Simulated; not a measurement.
# N2Ti2I2, ωPBEh: a self-consistent calculation at fixed positions

Program: an electronic-structure code (development build), plane waves with its own PAW datasets. The cell is strained, with displaced atoms. It was generated, and needn't be a real material.

## Input

Lengths are in Å, energies in eV and positions fractional. Keys for the starting density, mixing and convergence are left out.

```yaml
crystal:
  lattice:
    - [3.82643, -0.056208, 0.016295]
    - [-0.050133, 3.392698, -0.070496]
    - [0.037026, -0.179599, 8.707089]
  atoms:
    - { symbol: "N", position: [0.994071, 0.007373, 0.972821] }
    - { symbol: "N", position: [0.502255, 0.495289, 0.035539] }
    - { symbol: Ti, position: [0.998367, 0.506772, 0.067756], spin: 1.0 }
    - { symbol: Ti, position: [0.479816, 0.987474, 0.921996], spin: -1.0 }
    - { symbol: I, position: [0.974623, 0.995941, 0.320301] }
    - { symbol: I, position: [0.506063, 0.498504, 0.678914] }
kpoints:
  mp_grid: { grid: [3, 3, 1], shift: [0, 0, 0] }
magnetization:
  spin_polarized: true
scf:
  occupations: { method: methfessel_paxton, width: 0.0506 }
hamiltonian:
  pseudopotentials: { kind: paw }
  xc: wpbeh
basis:
  ecutwfc: 420
```

## Result

The hybrid ran on the mesh above. Its free energy and density were then corrected to a 5×5×2 mesh, by adding the change that a PBE run showed between the two meshes.

- Free energy: -20802.3306 eV per cell, -3467.0551 eV per atom (its zero depends on the PAW datasets)
- Valence electrons: 68
- k-points at the start of the run: 5
- Spin: collinear
- Total spin moment of the cell: about 0.0 μB

Electrons near each atom are the smooth valence density's integral over a sphere (radii in Å: N 1.02, Ti 1.40, I 1.40). The spheres may overlap, only waves up to 11 Å⁻¹ are summed, and the values aren't ionic charges. The spin moments are the program's own, from other spheres that don't overlap.

| Atom | Electrons | Spin moment, μB |
|---|---|---|
| N 1 | 5.23 | -0.01 |
| N 2 | 5.17 | -0.01 |
| Ti 3 | 12.13 | 0.02 |
| Ti 4 | 11.86 | 0.02 |
| I 5 | 15.18 | -0.03 |
| I 6 | 15.21 | -0.01 |

Long-wave Fourier components of the smooth valence density, as its integral over the cell times exp(-iG·r), in electrons:

| h k l | d, Å | Re | Im |
|---|---|---|---|
| 0 0 1 | 8.701 | 15.7 | 0.33 |
| 0 0 2 | 4.351 | 2.40 | 0.23 |
| 1 0 0 | 3.825 | -0.08 | 1.58 |
| 1 0 1 | 3.511 | 2.17 | -27.6 |
| 1 0 -1 | 3.492 | -1.31 | 24.3 |
| 0 1 0 | 3.389 | -0.02 | 0.86 |
| 0 1 -1 | 3.203 | -0.35 | 11.7 |
| 0 1 1 | 3.115 | 0.04 | -10.5 |
| 0 0 3 | 2.900 | 27.5 | -0.05 |
| 1 0 2 | 2.884 | 0.78 | 5.02 |
| 1 0 -2 | 2.862 | 1.03 | -8.02 |
| 0 1 -2 | 2.729 | -0.16 | -27.2 |
| 0 1 2 | 2.622 | -1.04 | 26.5 |
| 1 -1 0 | 2.574 | 11.0 | 0.23 |

This state isn't known to be the ground state. A hybrid can settle in a wrong state on a partly filled d or f shell, so these values are doubtful.
